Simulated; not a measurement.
# Gd2O2Br2, a composed functional: a self-consistent calculation at fixed positions

Program: an electronic-structure code (development build), plane waves with its own PAW datasets. The cell is a known structure type with other elements put in, then strained and with its atoms displaced. It was generated, and needn't be a real material.

## Input

Lengths are in Å, energies in eV and positions fractional. Keys for the starting density, mixing and convergence are left out.

```yaml
crystal:
  lattice:
    - [4.150966, -0.042503, -0.066163]
    - [-0.042503, 4.057794, 0.080149]
    - [-0.124545, 0.150873, 7.977823]
  atoms:
    - { symbol: Gd, position: [0.979942, 0.486326, 0.144037], spin: 7.0 }
    - { symbol: Gd, position: [0.460351, 0.011497, 0.813203], spin: -7.0 }
    - { symbol: O, position: [0.002614, 0.95742, 0.9973], spin: 0.0 }
    - { symbol: O, position: [0.515955, 0.522342, 0.977108], spin: 0.0 }
    - { symbol: Br, position: [0.02617, 0.458154, 0.643627], spin: 0.0 }
    - { symbol: Br, position: [0.528672, 0.025475, 0.368028], spin: 0.0 }
kpoints:
  mp_grid: { grid: [3, 3, 1], shift: [0, 0, 0] }
magnetization:
  spin_polarized: true
scf:
  occupations: { method: fermi_dirac, width: 0.0144 }
hamiltonian:
  pseudopotentials: { kind: paw }
  xc:
    exchange: pbe
    correlation: pbe
    exx: [{ coeff: 0.208, omega: 1.167 }, { coeff: 0.127 }]
basis:
  ecutwfc: 420
```

## Result

The hybrid ran on the mesh above. Its free energy and density were then corrected to a 4×5×3 mesh, by adding the change that a PBE run showed between the two meshes.

- Free energy: -25381.6524 eV per cell, -4230.2754 eV per atom (its zero depends on the PAW datasets)
- Valence electrons: 62
- k-points at the start of the run: 5
- Spin: collinear
- Total spin moment of the cell: about 0.0 μB

Electrons near each atom are the smooth valence density's integral over a sphere (radii in Å: Gd 1.40, O 0.95, Br 1.40). The spheres may overlap, only waves up to 11 Å⁻¹ are summed, and the values aren't ionic charges. The spin moments are the program's own, from other spheres that don't overlap.

| Atom | Electrons | Spin moment, μB |
|---|---|---|
| Gd 1 | 15.57 | 6.83 |
| Gd 2 | 15.51 | -6.89 |
| O 3 | 5.67 | 0.00 |
| O 4 | 5.66 | 0.00 |
| Br 5 | 6.15 | 0.01 |
| Br 6 | 6.09 | -0.01 |

Long-wave Fourier components of the smooth valence density, as the integral over the cell of the density times exp(-iG·r), in electrons:

| h k l | d, Å | Re | Im |
|---|---|---|---|
| 0 0 1 | 7.970 | 19.9 | 3.42 |
| 1 0 0 | 4.149 | 0.32 | -1.07 |
| 0 1 0 | 4.055 | -0.02 | -1.76 |
| 0 0 2 | 3.985 | -2.74 | -1.43 |
| 1 0 -1 | 3.728 | -1.78 | 15.0 |
| 0 1 1 | 3.671 | -2.90 | 16.0 |
| 1 0 1 | 3.634 | 8.00 | -14.6 |
| 0 1 -1 | 3.560 | -3.24 | -11.6 |
| 1 -1 0 | 2.929 | -16.1 | -3.50 |
| 1 0 -2 | 2.920 | 2.38 | 25.2 |
| 0 1 2 | 2.898 | -5.04 | 23.8 |
| 1 1 0 | 2.872 | -16.0 | -3.21 |
| 1 0 2 | 2.831 | 6.12 | -20.6 |
| 1 -1 -1 | 2.794 | 0.19 | -3.06 |

This state isn't known to be the ground state. The atoms' spin moments are those before the correction to the finer mesh.
